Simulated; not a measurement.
# Sr2Ag2As2, r2SCAN: a self-consistent calculation at fixed positions

Program: an electronic-structure code (development build), plane waves with its own PAW datasets. The cell matches entry 7209311 of the Crystallography Open Database, at 0.981 times its volume per atom.

## Input

Lengths are in Å, energies in eV and positions fractional. Keys for the starting density, mixing and convergence are left out.

```yaml
crystal:
  lattice:
    - [4.499794, 0.0, 0.0]
    - [-2.249897, 3.896937, 0.0]
    - [0.0, 0.0, 8.237534]
  atoms:
    - { symbol: Sr, position: [0.0, 0.0, 0.0] }
    - { symbol: Sr, position: [0.0, 0.0, 0.5] }
    - { symbol: Ag, position: [0.3333, 0.6667, 0.75] }
    - { symbol: Ag, position: [0.6666, 0.3333, 0.25] }
    - { symbol: As, position: [0.3333, 0.6667, 0.25] }
    - { symbol: As, position: [0.6666, 0.3333, 0.75] }
kpoints:
  mp_grid: { grid: [5, 5, 3], shift: [0.0, 0.0, 0.5] }
magnetization:
  spin_polarized: false
scf:
  occupations: { method: methfessel_paxton, width: 0.2046 }
  lower_state_search: "off"
hamiltonian:
  pseudopotentials: { kind: paw }
  xc: r2scan
basis:
  ecutwfc: 500
```

## Result

- Free energy: -32052.7608 eV per cell, -5342.1268 eV per atom (its zero depends on the PAW datasets)
- Energy extrapolated to zero smearing: -32052.7615 eV per cell
- Valence electrons: 88
- k-points at the start of the run: 18
- Spin: not polarised

Electrons near each atom are the smooth valence density's integral over a sphere (radii in Å: Sr 1.40, Ag 1.40, As 1.40). The spheres may overlap, only waves up to 11 Å⁻¹ are summed, and the values aren't ionic charges.

| Atom | Electrons |
|---|---|
| Sr 1 | 8.03 |
| Sr 2 | 8.03 |
| Ag 3 | 18.20 |
| Ag 4 | 18.20 |
| As 5 | 14.21 |
| As 6 | 14.21 |

Long-wave Fourier components of the smooth valence density, as its integral over the cell times exp(-iG·r), in electrons:

| h k l | d, Å | Re | Im |
|---|---|---|---|
| 0 0 2 | 4.119 | -41.7 | 0.00 |
| 0 1 0 | 3.897 | -14.6 | 0.00 |
| 1 0 0 | 3.897 | -14.6 | -0.01 |
| 1 -1 0 | 3.897 | -14.6 | -0.01 |
| 0 1 1 | 3.523 | -4.90 | 0.00 |
| 0 1 -1 | 3.523 | 4.90 | 0.00 |
| 1 0 1 | 3.523 | 4.90 | 0.00 |
| 1 0 -1 | 3.523 | -4.90 | 0.00 |
| 1 -1 1 | 3.523 | -4.90 | 0.00 |
| 1 -1 -1 | 3.523 | 4.90 | 0.00 |
| 0 1 2 | 2.831 | 30.4 | 0.00 |
| 0 1 -2 | 2.831 | 30.4 | 0.00 |
| 1 0 2 | 2.831 | 30.4 | 0.01 |
| 1 0 -2 | 2.831 | 30.4 | 0.01 |

This state isn't known to be the ground state.
